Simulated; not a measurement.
# Si4Sm2Ag4, PBE: a self-consistent calculation at fixed positions

Program: an electronic-structure code (development build), plane waves with its own PAW datasets. The cell matches entry 1509716 of the Crystallography Open Database, at 0.963 times its volume per atom.

## Input

Lengths are in Å, energies in eV and positions fractional. Keys for the starting density, mixing and convergence are left out.

```yaml
crystal:
  lattice:
    - [-2.05866767, 2.05866767, 5.27876166]
    - [2.05866767, -2.05866767, 5.27876166]
    - [4.11733533, 4.11733533, -10.55752331]
  atoms:
    - { symbol: Si, position: [0.378, 0.378, 0.0] }
    - { symbol: Si, position: [0.378, 0.378, 0.5] }
    - { symbol: Si, position: [0.622, 0.622, 0.0] }
    - { symbol: Si, position: [0.622, 0.622, 0.5] }
    - { symbol: Sm, position: [0.0, 0.0, 0.0], spin: 5.0 }
    - { symbol: Sm, position: [0.0, 0.0, 0.5], spin: -5.0 }
    - { symbol: Ag, position: [0.75, 0.25, 0.25] }
    - { symbol: Ag, position: [0.75, 0.25, 0.75] }
    - { symbol: Ag, position: [0.25, 0.75, 0.25] }
    - { symbol: Ag, position: [0.25, 0.75, 0.75] }
kpoints:
  mp_grid: { grid: [5, 5, 3], shift: [0.5, 0.5, 0.0] }
magnetization:
  spin_polarized: true
scf:
  occupations: { method: methfessel_paxton, width: 0.0362 }
hamiltonian:
  pseudopotentials: { kind: paw }
  xc: pbe
basis:
  ecutwfc: 420
```

## Result

- Free energy: -49397.0422 eV per cell, -4939.7042 eV per atom (its zero depends on the PAW datasets)
- Energy extrapolated to zero smearing: -49397.0424 eV per cell
- Valence electrons: 124
- k-points at the start of the run: 24
- Spin: collinear
- Total spin moment of the cell: about 0.0 μB

Electrons near each atom are the smooth valence density's integral over a sphere (radii in Å: Si 1.40, Sm 1.40, Ag 1.40). The spheres may overlap, only waves up to 11 Å⁻¹ are summed, and the values aren't ionic charges. The spin moments are the program's own, from other spheres that don't overlap.

| Atom | Electrons | Spin moment, μB |
|---|---|---|
| Si 1 | 3.60 | 0.00 |
| Si 2 | 3.60 | 0.00 |
| Si 3 | 3.60 | 0.00 |
| Si 4 | 3.60 | 0.00 |
| Sm 5 | 13.76 | 5.54 |
| Sm 6 | 13.76 | -5.54 |
| Ag 7 | 18.46 | 0.00 |
| Ag 8 | 18.46 | 0.00 |
| Ag 9 | 18.46 | 0.00 |
| Ag 10 | 18.46 | 0.00 |

Long-wave Fourier components of the smooth valence density, as its integral over the cell times exp(-iG·r), in electrons:

| h k l | d, Å | Re | Im |
|---|---|---|---|
| 1 1 -2 | 5.279 | -39.8 | 0.00 |
| 0 1 -2 | 3.836 | 16.0 | 0.00 |
| 1 0 -2 | 3.836 | 16.0 | 0.00 |
| 0 1 0 | 3.836 | 16.0 | 0.00 |
| 1 0 0 | 3.836 | 16.0 | 0.00 |
| 1 -1 0 | 2.911 | -28.6 | 0.00 |
| 0 0 2 | 2.911 | -28.6 | 0.00 |
| 1 2 -4 | 2.675 | 17.4 | 0.00 |
| 2 1 -4 | 2.675 | 17.4 | 0.00 |
| 1 2 -2 | 2.675 | 17.4 | 0.00 |
| 2 1 -2 | 2.675 | 17.4 | 0.00 |
| 2 2 -4 | 2.639 | 57.7 | 0.00 |
| 0 2 -2 | 2.549 | 58.6 | 0.00 |
| 2 0 -2 | 2.549 | 58.6 | 0.00 |

This state isn't known to be the ground state. An open f shell has many self-consistent states, and a run often ends in a higher one.
